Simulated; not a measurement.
# Os2Si2Sm, PBE: a self-consistent calculation at fixed positions

Program: an electronic-structure code (development build), plane waves with its own PAW datasets. The cell is disordered. It was generated, and needn't be a real material.

## Input

Lengths are in Å, energies in eV and positions fractional. Keys for the starting density, mixing and convergence are left out.

```yaml
crystal:
  lattice:
    - [4.786983, 1.490629, 0.357418]
    - [0.369548, 5.480416, -0.204534]
    - [0.353302, 0.100698, 3.740983]
  atoms:
    - { symbol: Os, position: [0.854311, 0.063533, 0.00808] }
    - { symbol: Os, position: [0.217843, 0.79463, 0.425569] }
    - { symbol: Si, position: [0.414533, 0.259452, 0.465347] }
    - { symbol: Si, position: [0.42888, 0.969154, 0.894814] }
    - { symbol: Sm, position: [0.817886, 0.498864, 0.523] }
kpoints:
  mp_grid: { grid: [4, 4, 5], shift: [0.5, 0.5, 0.5] }
magnetization:
  spin_polarized: false
scf:
  occupations: { method: fermi_dirac }
  lower_state_search: "off"
hamiltonian:
  pseudopotentials: { kind: paw }
  xc: pbe
basis:
  ecutwfc: 420
```

## Result

- Free energy: -32279.6304 eV per cell, -6455.9261 eV per atom (its zero depends on the PAW datasets)
- Energy extrapolated to zero smearing: -32279.2709 eV per cell
- Valence electrons: 56
- k-points at the start of the run: 40
- Spin: not polarised

Electrons near each atom are the smooth valence density's integral over a sphere (radii in Å: Os 1.40, Si 1.40, Sm 1.40). The spheres may overlap, only waves up to 11 Å⁻¹ are summed, and the values aren't ionic charges.

| Atom | Electrons |
|---|---|
| Os 1 | 14.89 |
| Os 2 | 14.84 |
| Si 3 | 3.57 |
| Si 4 | 3.81 |
| Sm 5 | 13.88 |

Long-wave Fourier components of the smooth valence density, as the integral over the cell of the density times exp(-iG·r), in electrons:

| h k l | d, Å | Re | Im |
|---|---|---|---|
| 0 1 0 | 5.122 | 5.45 | 5.26 |
| 1 0 0 | 4.617 | 10.8 | 6.35 |
| 1 1 0 | 4.290 | 15.1 | -4.82 |
| 0 0 1 | 3.696 | -9.47 | -3.30 |
| 1 0 1 | 3.181 | -4.29 | 6.93 |
| 0 1 -1 | 3.102 | 12.7 | -8.14 |
| 1 1 1 | 2.967 | 4.73 | 6.06 |
| 1 -1 0 | 2.940 | -9.66 | -4.15 |
| 0 1 1 | 2.903 | 18.3 | -11.9 |
| 1 2 0 | 2.692 | 14.0 | 15.2 |
| 1 0 -1 | 2.659 | 4.32 | 7.17 |
| 1 1 -1 | 2.659 | 1.49 | 15.2 |
| 0 2 0 | 2.561 | 6.04 | -0.89 |
| 1 -1 1 | 2.498 | 9.57 | 18.8 |

This state isn't known to be the ground state. Spin polarisation was switched off, and a magnetic state may lie much lower.
